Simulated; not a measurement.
# Hf2Ge2Te8, PBEsol: a self-consistent calculation at fixed positions

Program: an electronic-structure code (development build), plane waves with its own PAW datasets. The cell matches entry 2218123 of the Crystallography Open Database, at 1.002 times its volume per atom.

## Input

Lengths are in Å, energies in eV and positions fractional. Keys for the starting density, mixing and convergence are left out.

```yaml
crystal:
  lattice:
    - [1.99073007, 7.9803888, 0.0]
    - [1.99073007, -7.9803888, 0.0]
    - [0.0, 0.0, -10.97844974]
  atoms:
    - { symbol: Hf, position: [0.65202, 0.34798, 0.7718] }
    - { symbol: Hf, position: [0.34798, 0.65202, 0.2718] }
    - { symbol: Ge, position: [0.22772, 0.77228, 0.46122] }
    - { symbol: Ge, position: [0.77228, 0.22772, 0.96122] }
    - { symbol: Te, position: [0.01673, 0.98327, 0.74311] }
    - { symbol: Te, position: [0.98327, 0.01673, 0.24311] }
    - { symbol: Te, position: [0.10126, 0.89874, 0.96034] }
    - { symbol: Te, position: [0.89874, 0.10126, 0.46034] }
    - { symbol: Te, position: [0.27773, 0.72227, 0.69586] }
    - { symbol: Te, position: [0.72227, 0.27773, 0.19586] }
    - { symbol: Te, position: [0.38127, 0.61873, 0.99983] }
    - { symbol: Te, position: [0.61873, 0.38127, 0.49983] }
kpoints:
  mp_grid: { grid: [5, 5, 2], shift: [0.5, 0.5, 0.0] }
magnetization:
  spin_polarized: false
scf:
  occupations: { method: fermi_dirac }
  lower_state_search: "off"
hamiltonian:
  pseudopotentials: { kind: paw }
  xc: pbesol
basis:
  ecutwfc: 420
```

## Result

- Free energy: -94920.6424 eV per cell, -7910.0535 eV per atom (its zero depends on the PAW datasets)
- Energy extrapolated to zero smearing: -94920.6290 eV per cell
- Valence electrons: 208
- k-points at the start of the run: 18
- Spin: not polarised

Electrons near each atom are the smooth valence density's integral over a sphere (radii in Å: Hf 1.40, Ge 1.40, Te 1.40). The spheres may overlap, only waves up to 11 Å⁻¹ are summed, and the values aren't ionic charges.

| Atom | Electrons |
|---|---|
| Hf 1 | 23.90 |
| Hf 2 | 23.90 |
| Ge 3 | 12.85 |
| Ge 4 | 12.85 |
| Te 5 | 14.10 |
| Te 6 | 14.10 |
| Te 7 | 14.10 |
| Te 8 | 14.10 |
| Te 9 | 14.17 |
| Te 10 | 14.17 |
| Te 11 | 14.14 |
| Te 12 | 14.14 |

Long-wave Fourier components of the smooth valence density, as its integral over the cell times exp(-iG·r), in electrons:

| h k l | d, Å | Re | Im |
|---|---|---|---|
| 1 -1 0 | 7.980 | -29.4 | 0.00 |
| 1 -1 1 | 6.455 | 45.4 | -0.12 |
| 1 -1 -1 | 6.455 | -45.4 | -0.12 |
| 0 0 2 | 5.489 | -19.2 | 17.4 |
| 1 -1 2 | 4.523 | -3.62 | 1.75 |
| 1 -1 -2 | 4.523 | -3.62 | -1.75 |
| 2 -2 0 | 3.990 | -15.9 | 0.00 |
| 0 1 0 | 3.863 | -0.13 | 0.00 |
| 1 0 0 | 3.863 | -0.13 | 0.00 |
| 2 -2 1 | 3.750 | 3.74 | -11.1 |
| 2 -2 -1 | 3.750 | -3.74 | -11.1 |
| 0 1 1 | 3.644 | 10.7 | -4.76 |
| 0 1 -1 | 3.644 | -10.7 | -4.76 |
| 1 0 1 | 3.644 | -10.7 | 4.76 |

This state isn't known to be the ground state.
